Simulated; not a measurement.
# B4Fe2Ti, PBE: a self-consistent calculation at fixed positions

Program: an electronic-structure code (development build), plane waves with its own PAW datasets. The cell is a known structure type with other elements put in, at an estimated volume. It was generated, and needn't be a real material.

## Input

Lengths are in Å, energies in eV and positions fractional. Keys for the starting density, mixing and convergence are left out.

```yaml
crystal:
  lattice:
    - [0.0, 0.0, 2.997898]
    - [3.142569, 0.0, 0.0]
    - [1.571285, 6.379576, -1.498949]
  atoms:
    - { symbol: B, position: [0.944, 0.556, 0.888] }
    - { symbol: B, position: [0.056, 0.444, 0.112] }
    - { symbol: B, position: [0.375, 0.625, 0.75] }
    - { symbol: B, position: [0.625, 0.375, 0.25] }
    - { symbol: Fe, position: [0.18, 0.82, 0.36], spin: 4, spin_axis: [0.23316, 0.94666, -0.22243] }
    - { symbol: Fe, position: [0.82, 0.18, 0.64], spin: -4, spin_axis: [0.23316, 0.94666, -0.22243] }
    - { symbol: Ti, position: [0.5, 0.0, 0.0], spin: 1, spin_axis: [0.23316, 0.94666, -0.22243] }
kpoints:
  mp_grid: { grid: [6, 6, 3], shift: [0.0, 0.0, 0.5] }
magnetization:
  noncollinear: true
  spin_orbit: false
scf:
  occupations: { method: fermi_dirac }
hamiltonian:
  pseudopotentials: { kind: paw }
  xc: pbe
basis:
  ecutwfc: 420
```

## Result

- Free energy: -12086.7786 eV per cell, -1726.6827 eV per atom (its zero depends on the PAW datasets)
- Energy extrapolated to zero smearing: -12086.7165 eV per cell
- Valence electrons: 56
- k-points at the start of the run: 56
- Spin: spinor wavefunctions
- Total spin moment of the cell: about (-0.9, -3.7, 0.9) μB

Electrons near each atom are the smooth valence density's integral over a sphere (radii in Å: B 1.15, Fe 1.40, Ti 1.40). The spheres may overlap, only waves up to 11 Å⁻¹ are summed, and the values aren't ionic charges. The spin moments are the program's own, under a smooth weight round each atom that overlaps its neighbours', so an atom can show some of a neighbour's spin and they needn't add up to the total.

| Atom | Electrons | Spin moment (x, y, z), μB |
|---|---|---|
| B 1 | 3.95 | -0.01, -0.04, 0.01 |
| B 2 | 3.95 | -0.01, -0.04, 0.01 |
| B 3 | 3.27 | -0.01, -0.03, 0.01 |
| B 4 | 3.27 | -0.01, -0.03, 0.01 |
| Fe 5 | 15.89 | -0.44, -1.79, 0.42 |
| Fe 6 | 15.89 | -0.44, -1.79, 0.42 |
| Ti 7 | 11.93 | -0.01, -0.02, 0.01 |

Long-wave Fourier components of the smooth valence density, as its integral over the cell times exp(-iG·r), in electrons:

| h k l | d, Å | Re | Im |
|---|---|---|---|
| 0 0 1 | 6.380 | -4.28 | 0.00 |
| 0 0 2 | 3.190 | 0.77 | 0.00 |
| 0 1 0 | 3.051 | 12.5 | 0.00 |
| 0 1 1 | 3.051 | 12.5 | 0.00 |
| 1 0 0 | 2.918 | 3.12 | 0.00 |
| 1 0 -1 | 2.918 | 3.12 | 0.00 |
| 0 1 2 | 2.527 | -13.2 | 0.00 |
| 0 1 -1 | 2.527 | -13.2 | 0.00 |
| 1 0 1 | 2.450 | -23.0 | 0.00 |
| 1 0 -2 | 2.450 | -23.0 | 0.00 |
| 1 1 0 | 2.169 | 12.5 | 0.00 |
| 1 -1 -1 | 2.169 | 12.5 | 0.00 |
| 0 0 3 | 2.127 | 20.0 | 0.00 |
| 1 1 -1 | 2.054 | -16.8 | 0.00 |

This state isn't known to be the ground state.
